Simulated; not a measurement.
# Ag3PrBi2, r2SCAN: a self-consistent calculation at fixed positions

Program: an electronic-structure code (development build), plane waves with its own PAW datasets. The cell is a known structure type with other elements put in, at an estimated volume. It was generated, and needn't be a real material.

## Input

Lengths are in Å, energies in eV and positions fractional. Keys for the starting density, mixing and convergence are left out.

```yaml
crystal:
  lattice:
    - [2.476728, 4.289815, 0.0]
    - [-2.476728, 4.289815, 0.0]
    - [0.0, 0.0, 7.891016]
  atoms:
    - { symbol: Ag, position: [0.3333, 0.3334, 0.644] }
    - { symbol: Ag, position: [0.6667, 0.6666, 0.356] }
    - { symbol: Ag, position: [0.0, 0.0, 0.5] }
    - { symbol: Pr, position: [0.0, 0.0, 0.0] }
    - { symbol: Bi, position: [0.3333, 0.3334, 0.25219] }
    - { symbol: Bi, position: [0.6667, 0.6666, 0.74781] }
kpoints:
  mp_grid: { grid: [4, 4, 3], shift: [0.0, 0.0, 0.0] }
magnetization:
  spin_polarized: false
scf:
  occupations: { method: fermi_dirac }
  lower_state_search: standard
hamiltonian:
  pseudopotentials: { kind: paw }
  xc: r2scan
basis:
  ecutwfc: 500
```

## Result

- Free energy: -54582.4628 eV per cell, -9097.0771 eV per atom (its zero depends on the PAW datasets)
- Energy extrapolated to zero smearing: -54582.2776 eV per cell
- Valence electrons: 100
- k-points at the start of the run: 17
- Spin: not polarised

Electrons near each atom are the smooth valence density's integral over a sphere (radii in Å: Ag 1.40, Pr 1.40, Bi 1.40). The spheres may overlap, only waves up to 11 Å⁻¹ are summed, and the values aren't ionic charges.

| Atom | Electrons |
|---|---|
| Ag 1 | 17.98 |
| Ag 2 | 17.98 |
| Ag 3 | 17.88 |
| Pr 4 | 10.29 |
| Bi 5 | 12.91 |
| Bi 6 | 12.91 |

Long-wave Fourier components of the smooth valence density, as its integral over the cell times exp(-iG·r), in electrons:

| h k l | d, Å | Re | Im |
|---|---|---|---|
| 0 0 1 | 7.891 | -29.0 | 0.00 |
| 0 1 0 | 4.290 | -2.64 | 0.00 |
| 1 0 0 | 4.290 | -2.62 | 0.00 |
| 1 1 0 | 4.290 | -2.62 | 0.00 |
| 0 0 2 | 3.946 | -4.86 | 0.00 |
| 0 1 1 | 3.769 | 4.63 | 0.00 |
| 0 1 -1 | 3.769 | -1.01 | 0.00 |
| 1 0 1 | 3.769 | 4.62 | 0.00 |
| 1 0 -1 | 3.769 | -1.02 | 0.00 |
| 1 1 1 | 3.769 | -1.02 | 0.00 |
| 1 1 -1 | 3.769 | 4.62 | 0.00 |
| 0 1 2 | 2.904 | 7.80 | 0.00 |
| 0 1 -2 | 2.904 | 48.7 | 0.00 |
| 1 0 2 | 2.904 | 7.78 | 0.00 |

This state isn't known to be the ground state.
